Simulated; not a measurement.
# CaO, r2SCAN: a self-consistent calculation at fixed positions

Program: an electronic-structure code (development build), plane waves with its own PAW datasets. The cell matches entry 9006725 of the Crystallography Open Database, at 1.041 times its volume per atom.

## Input

Lengths are in Å, energies in eV and positions fractional. Keys for the starting density, mixing and convergence are left out.

```yaml
crystal:
  lattice:
    - [0.0, 2.49985163, 2.49985163]
    - [2.49985163, 0.0, 2.49985163]
    - [2.49985163, 2.49985163, 0.0]
  atoms:
    - { symbol: Ca, position: [0.0, 0.0, 0.0] }
    - { symbol: O, position: [0.5, 0.5, 0.5] }
kpoints:
  mp_grid: { grid: [6, 6, 6], shift: [0.0, 0.0, 0.0] }
magnetization:
  spin_polarized: false
scf:
  occupations: { method: fermi_dirac }
  lower_state_search: "off"
hamiltonian:
  pseudopotentials: { kind: paw }
  xc: r2scan
basis:
  ecutwfc: 500
```

## Result

- Free energy: -2393.9504 eV per cell, -1196.9752 eV per atom (its zero depends on the PAW datasets)
- Energy extrapolated to zero smearing: -2393.9504 eV per cell
- Valence electrons: 16
- k-points at the start of the run: 16
- Spin: not polarised

Electrons near each atom are the smooth valence density's integral over a sphere (radii in Å: Ca 1.40, O 0.95). The spheres may overlap, only waves up to 11 Å⁻¹ are summed, and the values aren't ionic charges.

| Atom | Electrons |
|---|---|
| Ca 1 | 8.48 |
| O 2 | 5.64 |

Long-wave Fourier components of the smooth valence density, as its integral over the cell times exp(-iG·r), in electrons:

| h k l | d, Å | Re | Im |
|---|---|---|---|
| 0 0 1 | 2.887 | 0.97 | 0.00 |
| 0 1 0 | 2.887 | 0.97 | 0.00 |
| 1 0 0 | 2.887 | 0.97 | 0.00 |
| 1 1 1 | 2.887 | 0.97 | 0.00 |
| 0 1 1 | 2.500 | 8.75 | 0.00 |
| 1 0 1 | 2.500 | 8.75 | 0.00 |
| 1 1 0 | 2.500 | 8.75 | 0.00 |
| 0 1 -1 | 1.768 | 5.31 | 0.00 |
| 1 0 -1 | 1.768 | 5.31 | 0.00 |
| 1 1 2 | 1.768 | 5.31 | 0.00 |
| 1 2 1 | 1.768 | 5.31 | 0.00 |
| 1 -1 0 | 1.768 | 5.31 | 0.00 |
| 2 1 1 | 1.768 | 5.31 | 0.00 |
| 0 1 2 | 1.508 | 0.29 | 0.00 |

This state isn't known to be the ground state.
